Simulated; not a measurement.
# O8Cl4Li4, r2SCAN: a self-consistent calculation at fixed positions

Program: an electronic-structure code (development build), plane waves with its own PAW datasets. The cell is a known structure type with other elements put in, at an estimated volume. It was generated, and needn't be a real material.

## Input

Lengths are in Å, energies in eV and positions fractional. Keys for the starting density, mixing and convergence are left out.

```yaml
crystal:
  lattice:
    - [6.870632, 0.0, 0.0]
    - [0.0, 5.117079, 0.0]
    - [-3.221947, 0.0, 6.871879]
  atoms:
    - { symbol: O, position: [0.0846, 0.355, 0.2592] }
    - { symbol: O, position: [0.9154, 0.855, 0.2408] }
    - { symbol: O, position: [0.9154, 0.645, 0.7408] }
    - { symbol: O, position: [0.0846, 0.145, 0.7592] }
    - { symbol: Cl, position: [0.1233, 0.6735, 0.272] }
    - { symbol: Cl, position: [0.8767, 0.1735, 0.228] }
    - { symbol: Cl, position: [0.8767, 0.3265, 0.728] }
    - { symbol: Cl, position: [0.1233, 0.8265, 0.772] }
    - { symbol: O, position: [0.3548, 0.7741, 0.3169] }
    - { symbol: O, position: [0.6452, 0.2741, 0.1831] }
    - { symbol: O, position: [0.6452, 0.2259, 0.6831] }
    - { symbol: O, position: [0.3548, 0.7259, 0.8169] }
    - { symbol: Li, position: [0.4322, 0.2131, 0.3437] }
    - { symbol: Li, position: [0.5678, 0.7131, 0.1563] }
    - { symbol: Li, position: [0.5678, 0.7869, 0.6563] }
    - { symbol: Li, position: [0.4322, 0.2869, 0.8437] }
kpoints:
  mp_grid: { grid: [3, 4, 3], shift: [0.0, 0.5, 0.5] }
magnetization:
  spin_polarized: false
scf:
  occupations: { method: fermi_dirac }
  lower_state_search: "off"
hamiltonian:
  pseudopotentials: { kind: paw }
  xc: r2scan
basis:
  ecutwfc: 500
```

## Result

- Free energy: -9677.0941 eV per cell, -604.8184 eV per atom (its zero depends on the PAW datasets)
- Energy extrapolated to zero smearing: -9677.0932 eV per cell
- Valence electrons: 88
- k-points at the start of the run: 10
- Spin: not polarised

Electrons near each atom are the smooth valence density's integral over a sphere (radii in Å: O 0.95, Cl 1.28, Li 1.40). The spheres may overlap, only waves up to 11 Å⁻¹ are summed, and the values aren't ionic charges.

| Atom | Electrons |
|---|---|
| O 1 | 5.96 |
| O 2 | 5.96 |
| O 3 | 5.96 |
| O 4 | 5.96 |
| Cl 5 | 7.87 |
| Cl 6 | 7.87 |
| Cl 7 | 7.87 |
| Cl 8 | 7.87 |
| O 9 | 5.82 |
| O 10 | 5.82 |
| O 11 | 5.82 |
| O 12 | 5.82 |
| Li 13 | 2.46 |
| Li 14 | 2.46 |
| Li 15 | 2.46 |
| Li 16 | 2.46 |

Long-wave Fourier components of the smooth valence density, as its integral over the cell times exp(-iG·r), in electrons:

| h k l | d, Å | Re | Im |
|---|---|---|---|
| 1 0 0 | 6.221 | 13.2 | 0.00 |
| 0 1 1 | 4.104 | -0.45 | 0.00 |
| 0 1 -1 | 4.104 | -0.45 | 0.00 |
| 1 1 0 | 3.952 | 15.8 | 0.00 |
| 1 -1 0 | 3.952 | -15.8 | 0.00 |
| 1 1 -1 | 3.912 | -5.90 | 0.00 |
| 1 -1 -1 | 3.912 | -5.90 | 0.00 |
| 1 0 -2 | 3.758 | -36.5 | 0.00 |
| 0 0 2 | 3.436 | -48.9 | 0.00 |
| 2 0 0 | 3.110 | 9.63 | 0.00 |
| 1 1 1 | 3.085 | 10.2 | 0.00 |
| 1 -1 1 | 3.085 | 10.2 | 0.00 |
| 2 0 -2 | 3.034 | 5.14 | 0.00 |
| 1 1 -2 | 3.029 | -10.2 | 0.00 |

This state isn't known to be the ground state.
